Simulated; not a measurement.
# O8Sm2Cl2Bi4, PBE: a self-consistent calculation at fixed positions

Program: an electronic-structure code (development build), plane waves with its own PAW datasets. The cell is a slab in vacuum. It was generated, and needn't be a real material.

## Input

Lengths are in Å, energies in eV and positions fractional. Keys for the starting density, mixing and convergence are left out.

```yaml
crystal:
  lattice:
    - [3.761677, 0.0, 0.0]
    - [0.023622, 3.771418, 0.0]
    - [0.0, 0.0, 26.760141]
  atoms:
    - { symbol: O, position: [0.653961, 0.989888, 0.241516] }
    - { symbol: O, position: [0.862163, 0.919368, 0.567708] }
    - { symbol: O, position: [0.172337, 0.469548, 0.244712] }
    - { symbol: O, position: [0.385814, 0.419412, 0.56598] }
    - { symbol: O, position: [0.514465, 0.992005, 0.024328] }
    - { symbol: O, position: [0.724145, 0.937791, 0.348028] }
    - { symbol: O, position: [0.030675, 0.481164, 0.025428] }
    - { symbol: O, position: [0.242694, 0.45298, 0.346809] }
    - { symbol: Sm, position: [0.184423, 0.959722, 0.295934] }
    - { symbol: Sm, position: [0.399891, 0.913605, 0.620198] }
    - { symbol: Cl, position: [0.111452, 0.974348, 0.136581] }
    - { symbol: Cl, position: [0.29497, 0.940909, 0.457895] }
    - { symbol: Bi, position: [0.63848, 0.470038, 0.204295] }
    - { symbol: Bi, position: [0.849225, 0.414783, 0.529611] }
    - { symbol: Bi, position: [0.52703, 0.497876, 0.066101] }
    - { symbol: Bi, position: [0.754665, 0.433628, 0.390428] }
kpoints:
  mp_grid: { grid: [5, 5, 1], shift: [0.0, 0.5, 0.0] }
magnetization:
  spin_polarized: false
scf:
  occupations: { method: fermi_dirac }
  lower_state_search: "off"
hamiltonian:
  pseudopotentials: { kind: paw }
  xc: pbe
basis:
  ecutwfc: 420
```

## Result

- Free energy: -72766.9452 eV per cell, -4547.9341 eV per atom (its zero depends on the PAW datasets)
- Energy extrapolated to zero smearing: -72766.1365 eV per cell
- Valence electrons: 154
- k-points at the start of the run: 13
- Spin: not polarised

Electrons near each atom are the smooth valence density's integral over a sphere (radii in Å: O 0.95, Sm 1.40, Cl 1.28, Bi 1.40). The spheres may overlap, only waves up to 11 Å⁻¹ are summed, and the values aren't ionic charges.

| Atom | Electrons |
|---|---|
| O 1 | 5.78 |
| O 2 | 5.78 |
| O 3 | 5.78 |
| O 4 | 5.80 |
| O 5 | 5.45 |
| O 6 | 5.74 |
| O 7 | 5.47 |
| O 8 | 5.73 |
| Sm 9 | 13.90 |
| Sm 10 | 13.81 |
| Cl 11 | 6.23 |
| Cl 12 | 6.23 |
| Bi 13 | 12.96 |
| Bi 14 | 13.03 |
| Bi 15 | 12.85 |
| Bi 16 | 12.82 |

Long-wave Fourier components of the smooth valence density, as its integral over the cell times exp(-iG·r), in electrons:

| h k l | d, Å | Re | Im |
|---|---|---|---|
| 0 0 1 | 26.760 | -31.8 | -57.0 |
| 0 0 2 | 13.380 | 10.2 | -22.0 |
| 0 0 3 | 8.920 | 15.9 | 18.2 |
| 0 0 4 | 6.690 | 1.17 | -35.2 |
| 0 0 5 | 5.352 | 19.1 | -6.24 |
| 0 0 6 | 4.460 | -9.75 | -25.4 |
| 0 0 7 | 3.823 | -10.1 | -5.52 |
| 0 1 0 | 3.771 | -8.09 | -0.79 |
| 1 0 0 | 3.762 | -13.3 | 2.81 |
| 0 1 1 | 3.735 | -10.6 | 9.57 |
| 0 1 -1 | 3.735 | -2.99 | -8.04 |
| 1 0 1 | 3.725 | -3.70 | -3.55 |
| 1 0 -1 | 3.725 | -9.95 | -2.04 |
| 0 1 2 | 3.630 | -8.33 | -3.59 |

This state isn't known to be the ground state.
